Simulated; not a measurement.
# Pb2Al2Sr3, a composed functional: a self-consistent calculation at fixed positions

Program: an electronic-structure code (development build), plane waves with its own PAW datasets. The cell is a known structure type with other elements put in, then strained and with its atoms displaced. It was generated, and needn't be a real material.

## Input

Lengths are in Å, energies in eV and positions fractional. Keys for the starting density, mixing and convergence are left out.

```yaml
crystal:
  lattice:
    - [0.071633, 0.010913, 5.234154]
    - [4.523488, 0.007256, 0.060424]
    - [2.242857, 10.353947, -2.565388]
  atoms:
    - { symbol: Pb, position: [0.397982, 0.64495, 0.721432] }
    - { symbol: Pb, position: [0.636423, 0.319395, 0.259998] }
    - { symbol: Al, position: [0.399389, 0.058498, 0.888117] }
    - { symbol: Al, position: [0.540857, 0.943044, 0.136205] }
    - { symbol: Sr, position: [0.978979, 0.549138, 0.997632] }
    - { symbol: Sr, position: [0.19385, 0.847638, 0.362348] }
    - { symbol: Sr, position: [0.861844, 0.169685, 0.637708] }
kpoints:
  mp_grid: { grid: [4, 4, 2], shift: [0.5, 0.0, 0.5] }
magnetization:
  spin_polarized: false
scf:
  occupations: { method: fermi_dirac, width: 0.1373 }
  lower_state_search: "off"
hamiltonian:
  pseudopotentials: { kind: paw }
  xc: { exchange: r2scan, correlation: pbe }
basis:
  ecutwfc: 500
```

## Result

- Free energy: -35585.7813 eV per cell, -5083.6830 eV per atom (its zero depends on the PAW datasets)
- Energy extrapolated to zero smearing: -35585.7121 eV per cell
- Valence electrons: 64
- k-points at the start of the run: 16
- Spin: not polarised

Electrons near each atom are the smooth valence density's integral over a sphere (radii in Å: Pb 1.40, Al 1.40, Sr 1.40). The spheres may overlap, only waves up to 11 Å⁻¹ are summed, and the values aren't ionic charges.

| Atom | Electrons |
|---|---|
| Pb 1 | 12.13 |
| Pb 2 | 12.27 |
| Al 3 | 1.94 |
| Al 4 | 2.18 |
| Sr 5 | 7.96 |
| Sr 6 | 7.97 |
| Sr 7 | 7.96 |

Long-wave Fourier components of the smooth valence density, as its integral over the cell times exp(-iG·r), in electrons:

| h k l | d, Å | Re | Im |
|---|---|---|---|
| 0 0 1 | 10.356 | -2.08 | -0.30 |
| 0 0 2 | 5.178 | -16.7 | -2.31 |
| 1 0 0 | 5.078 | -5.04 | 0.85 |
| 1 0 -1 | 5.068 | -4.24 | 1.28 |
| 0 1 1 | 4.421 | -15.6 | -1.27 |
| 0 1 0 | 4.415 | -7.23 | 0.39 |
| 1 0 1 | 4.178 | 8.47 | 2.26 |
| 1 0 -2 | 4.162 | 10.6 | -1.55 |
| 0 1 2 | 3.788 | -2.27 | 5.09 |
| 0 1 -1 | 3.777 | 1.12 | 3.44 |
| 1 1 0 | 3.468 | 20.2 | -1.79 |
| 0 0 3 | 3.452 | 19.6 | 1.55 |
| 1 -1 -1 | 3.377 | 20.1 | -8.44 |
| 1 1 1 | 3.294 | -10.2 | 2.34 |

This state isn't known to be the ground state.
